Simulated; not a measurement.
# H8Re2Mg4, a composed functional: a self-consistent calculation at fixed positions

Program: an electronic-structure code (development build), plane waves with its own PAW datasets. The cell is a known structure type with other elements put in, at an estimated volume. It was generated, and needn't be a real material.

## Input

Lengths are in Å, energies in eV and positions fractional. Keys for the starting density, mixing and convergence are left out.

```yaml
crystal:
  lattice:
    - [3.354756, 3.311376, 0.0]
    - [3.354756, -3.311376, 0.0]
    - [0.384206, 0.0, -6.808162]
  atoms:
    - { symbol: H, position: [0.272, 0.272, 0.513] }
    - { symbol: H, position: [0.728, 0.728, 0.487] }
    - { symbol: Re, position: [0.0, 0.0, 0.0] }
    - { symbol: H, position: [0.253, 0.253, 0.881] }
    - { symbol: H, position: [0.747, 0.747, 0.119] }
    - { symbol: H, position: [0.42, 0.42, 0.284] }
    - { symbol: H, position: [0.58, 0.58, 0.716] }
    - { symbol: H, position: [0.223, 0.777, 0.0] }
    - { symbol: H, position: [0.777, 0.223, 0.0] }
    - { symbol: Re, position: [0.5, 0.5, 0.5] }
    - { symbol: Mg, position: [0.57, 0.02, 0.755] }
    - { symbol: Mg, position: [0.98, 0.43, 0.245] }
    - { symbol: Mg, position: [0.43, 0.98, 0.245] }
    - { symbol: Mg, position: [0.02, 0.57, 0.755] }
kpoints:
  mp_grid: { grid: [4, 4, 3], shift: [0.0, 0.0, 0.5] }
magnetization:
  spin_polarized: false
scf:
  occupations: { method: fermi_dirac }
  lower_state_search: "off"
hamiltonian:
  pseudopotentials: { kind: paw }
  xc: { exchange: b88, correlation: none }
basis:
  ecutwfc: 420
```

## Result

- Free energy: -29333.6295 eV per cell, -2095.2592 eV per atom (its zero depends on the PAW datasets)
- Energy extrapolated to zero smearing: -29333.4818 eV per cell
- Valence electrons: 78
- k-points at the start of the run: 17
- Spin: not polarised

Electrons near each atom are the smooth valence density's integral over a sphere (radii in Å: H 0.66, Re 1.40, Mg 1.40). The spheres may overlap, only waves up to 11 Å⁻¹ are summed, and the values aren't ionic charges.

| Atom | Electrons |
|---|---|
| H 1 | 0.83 |
| H 2 | 0.83 |
| Re 3 | 14.32 |
| H 4 | 0.72 |
| H 5 | 0.72 |
| H 6 | 0.81 |
| H 7 | 0.81 |
| H 8 | 0.88 |
| H 9 | 0.88 |
| Re 10 | 14.35 |
| Mg 11 | 9.00 |
| Mg 12 | 9.00 |
| Mg 13 | 9.00 |
| Mg 14 | 9.00 |

Long-wave Fourier components of the smooth valence density, as its integral over the cell times exp(-iG·r), in electrons:

| h k l | d, Å | Re | Im |
|---|---|---|---|
| 0 0 1 | 6.808 | 2.18 | 0.00 |
| 1 0 0 | 4.710 | -0.06 | 0.00 |
| 0 1 0 | 4.710 | -0.06 | 0.00 |
| 1 0 1 | 3.947 | 17.6 | 0.00 |
| 0 1 1 | 3.947 | 17.6 | 0.00 |
| 0 1 -1 | 3.803 | 25.5 | 0.00 |
| 1 0 -1 | 3.803 | 25.5 | 0.00 |
| 0 0 2 | 3.404 | -9.17 | 0.00 |
| 1 1 0 | 3.349 | -7.21 | 0.00 |
| 1 -1 0 | 3.311 | -6.77 | 0.00 |
| 1 1 1 | 3.075 | -13.3 | 0.00 |
| 1 -1 1 | 2.978 | -2.97 | 0.00 |
| 1 -1 -1 | 2.978 | -2.97 | 0.00 |
| 1 1 -1 | 2.941 | 15.0 | 0.00 |

This state isn't known to be the ground state.
